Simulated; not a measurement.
# Si4Ir4Eu2, a composed functional: a self-consistent calculation at fixed positions

Program: an electronic-structure code (development build), plane waves with its own PAW datasets. The cell is a known structure type with other elements put in, at an estimated volume. It was generated, and needn't be a real material.

## Input

Lengths are in Å, energies in eV and positions fractional. Keys for the starting density, mixing and convergence are left out.

```yaml
crystal:
  lattice:
    - [0.0, 5.055675, 3.25429]
    - [0.0, -5.055675, 3.25429]
    - [5.774822, 0.0, -3.25429]
  atoms:
    - { symbol: Si, position: [0.699, 0.801, 0.25] }
    - { symbol: Si, position: [0.051, 0.449, 0.25] }
    - { symbol: Si, position: [0.301, 0.199, 0.75] }
    - { symbol: Si, position: [0.949, 0.551, 0.75] }
    - { symbol: Ir, position: [0.74475, 0.49475, 0.9895] }
    - { symbol: Ir, position: [0.00525, 0.75525, 0.5105] }
    - { symbol: Ir, position: [0.25525, 0.50525, 0.0105] }
    - { symbol: Ir, position: [0.99475, 0.24475, 0.4895] }
    - { symbol: Eu, position: [0.375, 0.125, 0.25] }
    - { symbol: Eu, position: [0.625, 0.875, 0.75] }
kpoints:
  mp_grid: { grid: [4, 4, 3], shift: [0.5, 0.5, 0.5] }
magnetization:
  spin_polarized: false
scf:
  occupations: { method: fermi_dirac }
  lower_state_search: standard
hamiltonian:
  pseudopotentials: { kind: paw }
  xc: { exchange: r2scan, correlation: pbe }
basis:
  ecutwfc: 500
```

## Result

- Free energy: -67895.0710 eV per cell, -6789.5071 eV per atom (its zero depends on the PAW datasets)
- Energy extrapolated to zero smearing: -67894.9016 eV per cell
- Valence electrons: 118
- k-points at the start of the run: 24 (the crystal's symmetry wasn't imposed)
- Spin: not polarised

Electrons near each atom are the smooth valence density's integral over a sphere (radii in Å: Si 1.40, Ir 1.40, Eu 1.40). The spheres may overlap, only waves up to 11 Å⁻¹ are summed, and the values aren't ionic charges.

| Atom | Electrons |
|---|---|
| Si 1 | 4.29 |
| Si 2 | 4.28 |
| Si 3 | 4.29 |
| Si 4 | 4.28 |
| Ir 5 | 16.43 |
| Ir 6 | 16.43 |
| Ir 7 | 16.43 |
| Ir 8 | 16.43 |
| Eu 9 | 14.61 |
| Eu 10 | 14.61 |

Long-wave Fourier components of the smooth valence density, as its integral over the cell times exp(-iG·r), in electrons:

| h k l | d, Å | Re | Im |
|---|---|---|---|
| 0 1 0 | 4.946 | -11.2 | 0.00 |
| 0 1 -1 | 4.946 | -11.3 | 0.00 |
| 1 0 0 | 4.946 | 11.2 | 0.00 |
| 1 0 -1 | 4.946 | -11.3 | 0.00 |
| 1 -1 1 | 3.804 | -15.2 | 0.00 |
| 1 -1 -1 | 3.804 | 15.2 | 0.00 |
| 0 1 1 | 3.149 | -35.6 | -0.01 |
| 0 1 -2 | 3.149 | -35.6 | 0.01 |
| 1 0 1 | 3.149 | -35.6 | -0.01 |
| 1 0 -2 | 3.149 | 35.6 | -0.01 |
| 1 -2 0 | 2.897 | -3.02 | 0.00 |
| 1 -2 1 | 2.897 | 3.02 | 0.00 |
| 2 -1 0 | 2.897 | 3.02 | 0.00 |
| 2 -1 -1 | 2.897 | 3.02 | 0.00 |

This state isn't known to be the ground state.
